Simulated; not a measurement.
# Mg2BaGe2, HSE06 with spin-orbit coupling: a self-consistent calculation at fixed positions

Program: an electronic-structure code (development build), plane waves with its own PAW datasets. The cell is a crystal's, with a point defect. It was generated, and needn't be a real material.

## Input

Lengths are in Å, energies in eV and positions fractional. Keys for the starting density, mixing and convergence are left out.

```yaml
crystal:
  lattice:
    - [-0.012999, 4.7705, 0.002525]
    - [4.754514, -0.012999, 0.005258]
    - [2.364379, 2.375688, -5.754086]
  atoms:
    - { symbol: Mg, position: [0.76242, 0.265786, 0.50296] }
    - { symbol: Ba, position: [0.251437, 0.748878, 0.500273] }
    - { symbol: Ge, position: [0.385942, 0.374106, 0.22937] }
    - { symbol: Ge, position: [0.601212, 0.610743, 0.77782] }
    - { symbol: Mg, position: [0.998698, 0.986067, 0.008692] }
kpoints:
  mp_grid: { grid: [2, 3, 2], shift: [0, 0, 0] }
magnetization:
  noncollinear: true
  spin_orbit: true
scf:
  occupations: { method: gaussian, width: 0.1709 }
hamiltonian:
  pseudopotentials: { kind: paw_fr }
  xc: hse06
basis:
  ecutwfc: 420
```

## Result

The hybrid ran on the mesh above. Its free energy and density were then corrected to a 4×4×3 mesh, by adding the change that a PBE run showed between the two meshes.

- Free energy: -18389.7342 eV per cell, -3677.9468 eV per atom (its zero depends on the PAW datasets)
- Valence electrons: 58
- k-points at the start of the run: 8
- Spin: spinor wavefunctions, with every site's spin moment under 0.01 μB

Electrons near each atom are the smooth valence density's integral over a sphere (radii in Å: Mg 1.40, Ba 1.40, Ge 1.40). The spheres may overlap, only waves up to 11 Å⁻¹ are summed, and the values aren't ionic charges.

| Atom | Electrons |
|---|---|
| Mg 1 | 8.91 |
| Ba 2 | 7.60 |
| Ge 3 | 12.92 |
| Ge 4 | 12.92 |
| Mg 5 | 8.66 |

Long-wave Fourier components of the smooth valence density, as the integral over the cell of the density times exp(-iG·r), in electrons:

| h k l | d, Å | Re | Im |
|---|---|---|---|
| 0 0 1 | 5.758 | -3.49 | -0.37 |
| 1 0 0 | 4.409 | -9.30 | 1.68 |
| 1 0 1 | 4.406 | -9.64 | -3.02 |
| 0 1 0 | 4.398 | -9.75 | -2.40 |
| 0 1 1 | 4.391 | -8.92 | 2.11 |
| 1 -1 0 | 3.377 | 16.3 | -0.82 |
| 1 1 1 | 3.358 | 16.4 | 3.12 |
| 1 0 -1 | 2.992 | 16.3 | -2.55 |
| 0 1 -1 | 2.990 | 18.4 | 5.42 |
| 1 0 2 | 2.989 | 18.6 | 2.85 |
| 0 1 2 | 2.983 | 15.7 | -3.73 |
| 1 -1 1 | 2.914 | 18.6 | -1.01 |
| 1 -1 -1 | 2.912 | 21.2 | 0.13 |
| 1 1 0 | 2.904 | 19.7 | -0.32 |

This state isn't known to be the ground state.
